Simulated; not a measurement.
# Ba3V2O8, a composed functional: a self-consistent calculation at fixed positions

Program: an electronic-structure code (development build), plane waves with its own PAW datasets. The cell is strained, with displaced atoms. It was generated, and needn't be a real material.

## Input

Lengths are in Å, energies in eV and positions fractional. Keys for the starting density, mixing and convergence are left out.

```yaml
crystal:
  lattice:
    - [3.03602711, 1.52200964, 7.25779518]
    - [-2.78219165, 1.54794223, 7.14829969]
    - [0.14937602, -3.34347484, 7.26737363]
  atoms:
    - { symbol: Ba, position: [0.99568536, 0.02046095, 0.99614132] }
    - { symbol: Ba, position: [0.79272023, 0.7914561, 0.79944193] }
    - { symbol: Ba, position: [0.19974473, 0.21171928, 0.1814013] }
    - { symbol: V, position: [0.60940856, 0.57989563, 0.57934856] }
    - { symbol: V, position: [0.4116801, 0.42836229, 0.38857207] }
    - { symbol: O, position: [0.63828913, 0.66442266, 0.69454435] }
    - { symbol: O, position: [0.32614442, 0.32221725, 0.33056288] }
    - { symbol: O, position: [0.75358693, 0.24308752, 0.70768735] }
    - { symbol: O, position: [0.71301363, 0.73660526, 0.23978053] }
    - { symbol: O, position: [0.24286432, 0.72530594, 0.7206121] }
    - { symbol: O, position: [0.26610158, 0.75717032, 0.28148308] }
    - { symbol: O, position: [0.76597319, 0.26353289, 0.27959572] }
    - { symbol: O, position: [0.29401938, 0.27024321, 0.72947027] }
kpoints:
  mp_grid: { grid: [4, 4, 4], shift: [0.5, 0.5, 0.5] }
magnetization:
  spin_polarized: false
scf:
  occupations: { method: methfessel_paxton, width: 0.1408 }
  lower_state_search: "off"
hamiltonian:
  pseudopotentials: { kind: paw }
  xc: { exchange: r2scan, correlation: pbe }
basis:
  ecutwfc: 500
```

## Result

- Free energy: -28292.5977 eV per cell, -2176.3537 eV per atom (its zero depends on the PAW datasets)
- Energy extrapolated to zero smearing: -28292.5977 eV per cell
- Valence electrons: 104
- k-points at the start of the run: 32
- Spin: not polarised

Electrons near each atom are the smooth valence density's integral over a sphere (radii in Å: Ba 1.40, V 1.40, O 0.95). The spheres may overlap, only waves up to 11 Å⁻¹ are summed, and the values aren't ionic charges.

| Atom | Electrons |
|---|---|
| Ba 1 | 7.33 |
| Ba 2 | 7.36 |
| Ba 3 | 7.37 |
| V 4 | 15.29 |
| V 5 | 15.16 |
| O 6 | 5.76 |
| O 7 | 5.64 |
| O 8 | 5.84 |
| O 9 | 5.81 |
| O 10 | 5.70 |
| O 11 | 5.89 |
| O 12 | 5.76 |
| O 13 | 5.83 |

Long-wave Fourier components of the smooth valence density, as its integral over the cell times exp(-iG·r), in electrons:

| h k l | d, Å | Re | Im |
|---|---|---|---|
| 1 1 1 | 7.219 | -1.69 | -0.64 |
| 1 0 0 | 4.870 | -15.6 | 0.72 |
| 0 1 0 | 4.836 | -16.5 | -0.60 |
| 0 0 1 | 4.784 | -15.9 | -1.05 |
| 1 0 1 | 4.630 | 8.65 | 0.36 |
| 0 1 1 | 4.490 | 10.1 | 0.67 |
| 1 1 0 | 4.405 | 11.3 | -2.47 |
| 2 1 1 | 3.699 | -18.3 | 0.25 |
| 1 1 2 | 3.671 | -16.2 | 0.16 |
| 2 2 2 | 3.609 | -24.3 | 0.29 |
| 1 2 1 | 3.598 | -15.1 | -1.98 |
| 2 1 2 | 3.353 | 18.2 | 0.51 |
| 1 2 2 | 3.237 | 18.3 | 1.12 |
| 2 2 1 | 3.198 | 19.7 | -2.08 |

This state isn't known to be the ground state.
